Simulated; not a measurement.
# BeSe, a composed functional with spin-orbit coupling: a self-consistent calculation at fixed positions

Program: an electronic-structure code (development build), plane waves with its own PAW datasets. The cell is a known structure type with other elements put in, at an estimated volume. It was generated, and needn't be a real material.

## Input

Lengths are in Å, energies in eV and positions fractional. Keys for the starting density, mixing and convergence are left out.

```yaml
crystal:
  lattice:
    - [0.0, 2.591337, 2.591337]
    - [2.591337, 0.0, 2.591337]
    - [2.591337, 2.591337, 0.0]
  atoms:
    - { symbol: Be, position: [0.0, 0.0, 0.0] }
    - { symbol: Se, position: [0.25, 0.25, 0.25] }
kpoints:
  mp_grid: { grid: [4, 4, 4], shift: [0, 0, 0] }
magnetization:
  noncollinear: true
  spin_orbit: true
scf:
  occupations: { method: fermi_dirac, width: 0.0552 }
hamiltonian:
  pseudopotentials: { kind: paw_fr }
  xc:
    exchange: pbe
    correlation: pbe
    exx: { coeff: 0.439, omega: 0.301 }
basis:
  ecutwfc: 420
```

## Result

The hybrid ran on the mesh above. Its free energy and density were then corrected to a 6×6×6 mesh, by adding the change that a PBE run showed between the two meshes.

- Free energy: -5565.0078 eV per cell, -2782.5039 eV per atom (its zero depends on the PAW datasets)
- Valence electrons: 18
- k-points at the start of the run: 8
- Spin: spinor wavefunctions, with every site's spin moment under 0.01 μB

Electrons near each atom are the smooth valence density's integral over a sphere (radii in Å: Be 1.31, Se 1.40). The spheres may overlap, only waves up to 11 Å⁻¹ are summed, and the values aren't ionic charges.

| Atom | Electrons |
|---|---|
| Be 1 | 2.07 |
| Se 2 | 15.24 |

Long-wave Fourier components of the smooth valence density, as its integral over the cell times exp(-iG·r), in electrons:

| h k l | d, Å | Re | Im |
|---|---|---|---|
| 0 0 1 | 2.992 | 0.53 | -10.9 |
| 0 1 0 | 2.992 | 0.53 | -10.9 |
| 1 0 0 | 2.992 | 0.53 | -10.9 |
| 1 1 1 | 2.992 | 0.53 | 10.9 |
| 0 1 1 | 2.591 | -9.52 | 0.00 |
| 1 0 1 | 2.591 | -9.52 | 0.00 |
| 1 1 0 | 2.591 | -9.52 | 0.00 |
| 0 1 -1 | 1.832 | 7.05 | 0.00 |
| 1 0 -1 | 1.832 | 7.05 | 0.00 |
| 1 1 2 | 1.832 | 7.05 | 0.00 |
| 1 2 1 | 1.832 | 7.05 | 0.00 |
| 1 -1 0 | 1.832 | 7.05 | 0.00 |
| 2 1 1 | 1.832 | 7.05 | 0.00 |
| 0 1 2 | 1.563 | -0.12 | 5.84 |

This state isn't known to be the ground state.
